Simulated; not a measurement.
# InP, r2SCAN: a self-consistent calculation at fixed positions

Program: an electronic-structure code (development build), plane waves with its own PAW datasets. The cell is a known structure type with other elements put in, then strained and with its atoms displaced. It was generated, and needn't be a real material.

## Input

Lengths are in Å, energies in eV and positions fractional. Keys for the starting density, mixing and convergence are left out.

```yaml
crystal:
  lattice:
    - [-0.010127, 2.903852, 2.912586]
    - [2.910857, -0.00998, 2.91244]
    - [2.903348, 2.896196, -0.002471]
  atoms:
    - { symbol: In, position: [0.97264, 0.06938, 0.879624] }
    - { symbol: P, position: [0.257768, 0.300596, 0.293217] }
kpoints:
  mp_grid: { grid: [5, 5, 5], shift: [0.0, 0.0, 0.0] }
magnetization:
  spin_polarized: false
scf:
  occupations: { method: fermi_dirac, width: 0.0169 }
  lower_state_search: "off"
hamiltonian:
  pseudopotentials: { kind: paw }
  xc: r2scan
basis:
  ecutwfc: 500
```

## Result

- Free energy: -6369.4536 eV per cell, -3184.7268 eV per atom (its zero depends on the PAW datasets)
- Energy extrapolated to zero smearing: -6369.4536 eV per cell
- Valence electrons: 18
- k-points at the start of the run: 63
- Spin: not polarised

Electrons near each atom are the smooth valence density's integral over a sphere (radii in Å: In 1.40, P 1.39). The spheres may overlap, only waves up to 11 Å⁻¹ are summed, and the values aren't ionic charges.

| Atom | Electrons |
|---|---|
| In 1 | 11.80 |
| P 2 | 5.01 |

Long-wave Fourier components of the smooth valence density, as its integral over the cell times exp(-iG·r), in electrons:

| h k l | d, Å | Re | Im |
|---|---|---|---|
| 1 0 0 | 3.367 | 8.03 | -0.95 |
| 0 1 0 | 3.367 | 6.75 | -5.70 |
| 0 0 1 | 3.356 | 5.31 | 3.34 |
| 1 1 1 | 3.352 | 8.56 | 5.69 |
| 1 1 0 | 2.914 | 5.47 | -1.32 |
| 0 1 1 | 2.912 | 5.55 | 3.28 |
| 1 0 1 | 2.905 | 2.79 | 6.41 |
| 1 -1 0 | 2.063 | 4.45 | 2.96 |
| 1 0 -1 | 2.061 | 4.39 | -2.63 |
| 1 2 1 | 2.059 | 5.23 | 0.00 |
| 0 1 -1 | 2.058 | 2.12 | -4.59 |
| 2 1 1 | 2.056 | 4.23 | 2.88 |
| 1 1 2 | 2.050 | 1.76 | 4.48 |
| 1 -1 -1 | 1.759 | 3.74 | -0.71 |

This state isn't known to be the ground state.
